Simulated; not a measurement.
# Sr2CuO4, PBE with spin-orbit coupling: a self-consistent calculation at fixed positions

Program: an electronic-structure code (development build), plane waves with its own PAW datasets. The cell is a known structure type with other elements put in, at an estimated volume. It was generated, and needn't be a real material.

## Input

Lengths are in Å, energies in eV and positions fractional. Keys for the starting density, mixing and convergence are left out.

```yaml
crystal:
  lattice:
    - [0.0, 3.76362153, 0.0]
    - [3.76362153, 0.0, 0.0]
    - [1.88181076, 1.88181076, -6.20942975]
  atoms:
    - { symbol: Sr, position: [0.356, 0.356, 0.288] }
    - { symbol: Sr, position: [0.644, 0.644, 0.712] }
    - { symbol: Cu, position: [0.0, 0.0, 0.0], spin: 1, spin_axis: [0.27855, 0.27855, -0.91914] }
    - { symbol: O, position: [0.5, 0.0, 0.0] }
    - { symbol: O, position: [0.0, 0.5, 0.0] }
    - { symbol: O, position: [0.157, 0.157, 0.686] }
    - { symbol: O, position: [0.843, 0.843, 0.314] }
kpoints:
  mp_grid: { grid: [5, 5, 3], shift: [0.5, 0.5, 0.5] }
magnetization:
  noncollinear: true
  spin_orbit: true
scf:
  occupations: { method: fermi_dirac }
hamiltonian:
  pseudopotentials: { kind: paw_fr }
  xc: pbe
basis:
  ecutwfc: 420
```

## Result

- Free energy: -15987.4052 eV per cell, -2283.9150 eV per atom (its zero depends on the PAW datasets)
- Energy extrapolated to zero smearing: -15987.3448 eV per cell
- Valence electrons: 63
- k-points at the start of the run: 24
- Spin: spinor wavefunctions, with every site's spin moment under 0.01 μB

Electrons near each atom are the smooth valence density's integral over a sphere (radii in Å: Sr 1.40, Cu 1.40, O 0.95). The spheres may overlap, only waves up to 11 Å⁻¹ are summed, and the values aren't ionic charges.

| Atom | Electrons |
|---|---|
| Sr 1 | 8.15 |
| Sr 2 | 8.15 |
| Cu 3 | 19.96 |
| O 4 | 5.68 |
| O 5 | 5.68 |
| O 6 | 5.60 |
| O 7 | 5.60 |

Long-wave Fourier components of the smooth valence density, as its integral over the cell times exp(-iG·r), in electrons:

| h k l | d, Å | Re | Im |
|---|---|---|---|
| 0 0 1 | 6.209 | 20.7 | 0.00 |
| 0 1 0 | 3.602 | 13.8 | 0.00 |
| 1 0 0 | 3.602 | 13.8 | 0.00 |
| 0 1 1 | 3.602 | 13.8 | 0.00 |
| 1 0 1 | 3.602 | 13.8 | 0.00 |
| 0 0 2 | 3.105 | 8.53 | 0.00 |
| 0 1 -1 | 2.785 | 13.1 | 0.00 |
| 1 0 -1 | 2.785 | 13.1 | 0.00 |
| 0 1 2 | 2.785 | 13.1 | 0.00 |
| 1 0 2 | 2.785 | 13.1 | 0.00 |
| 1 1 1 | 2.661 | 21.5 | 0.00 |
| 1 -1 0 | 2.661 | 21.5 | 0.00 |
| 1 1 0 | 2.446 | 0.54 | 0.00 |
| 1 -1 1 | 2.446 | 0.54 | 0.00 |

This state isn't known to be the ground state.
